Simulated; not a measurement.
# Rh6As4Yb, r2SCAN: a self-consistent calculation at fixed positions

Program: an electronic-structure code (development build), plane waves with its own PAW datasets. The cell matches entry 1522257 of the Crystallography Open Database, at 0.985 times its volume per atom.

## Input

Lengths are in Å, energies in eV and positions fractional. Keys for the starting density, mixing and convergence are left out.

```yaml
crystal:
  lattice:
    - [7.16918955, 0.0, 0.0]
    - [-3.58459478, 6.20870121, 0.0]
    - [0.0, 0.0, 3.73482342]
  atoms:
    - { symbol: Rh, position: [0.1996, 0.8004, 0.5] }
    - { symbol: Rh, position: [0.6008, 0.8004, 0.5] }
    - { symbol: Rh, position: [0.1996, 0.3992, 0.5] }
    - { symbol: As, position: [0.8119, 0.1881, 0.5] }
    - { symbol: As, position: [0.3762, 0.1881, 0.5] }
    - { symbol: As, position: [0.8119, 0.6238, 0.5] }
    - { symbol: As, position: [0.3333, 0.6667, 0.0] }
    - { symbol: Yb, position: [0.0, 0.0, 0.0] }
    - { symbol: Rh, position: [0.5345, 0.4655, 0.0] }
    - { symbol: Rh, position: [0.931, 0.4655, 0.0] }
    - { symbol: Rh, position: [0.5345, 0.069, 0.0] }
kpoints:
  mp_grid: { grid: [3, 3, 5], shift: [0.0, 0.0, 0.0] }
magnetization:
  spin_polarized: false
scf:
  occupations: { method: fermi_dirac }
  lower_state_search: standard
hamiltonian:
  pseudopotentials: { kind: paw }
  xc: r2scan
basis:
  ecutwfc: 500
```

## Result

- Free energy: -71763.9089 eV per cell, -6523.9917 eV per atom (its zero depends on the PAW datasets)
- Energy extrapolated to zero smearing: -71763.7789 eV per cell
- Valence electrons: 186
- k-points at the start of the run: 12
- Spin: not polarised

Electrons near each atom are the smooth valence density's integral over a sphere (radii in Å: Rh 1.40, As 1.40, Yb 1.40). The spheres may overlap, only waves up to 11 Å⁻¹ are summed, and the values aren't ionic charges.

| Atom | Electrons |
|---|---|
| Rh 1 | 16.60 |
| Rh 2 | 16.60 |
| Rh 3 | 16.60 |
| As 4 | 14.56 |
| As 5 | 14.56 |
| As 6 | 14.56 |
| As 7 | 14.76 |
| Yb 8 | 22.12 |
| Rh 9 | 16.50 |
| Rh 10 | 16.50 |
| Rh 11 | 16.50 |

Long-wave Fourier components of the smooth valence density, as its integral over the cell times exp(-iG·r), in electrons:

| h k l | d, Å | Re | Im |
|---|---|---|---|
| 0 1 0 | 6.209 | -3.14 | 3.13 |
| 1 0 0 | 6.209 | -3.14 | -3.13 |
| 1 -1 0 | 6.209 | -3.14 | 3.12 |
| 0 0 1 | 3.735 | -4.39 | 0.00 |
| 1 1 0 | 3.585 | 4.90 | 0.00 |
| 1 -2 0 | 3.585 | 4.90 | 0.01 |
| 2 -1 0 | 3.585 | 4.90 | 0.01 |
| 0 1 1 | 3.200 | 1.50 | -3.37 |
| 0 1 -1 | 3.200 | 1.50 | -3.37 |
| 1 0 1 | 3.200 | 1.50 | 3.37 |
| 1 0 -1 | 3.200 | 1.50 | 3.37 |
| 1 -1 1 | 3.200 | 1.50 | -3.37 |
| 1 -1 -1 | 3.200 | 1.50 | -3.37 |
| 0 2 0 | 3.104 | 9.82 | -8.94 |

This state isn't known to be the ground state.
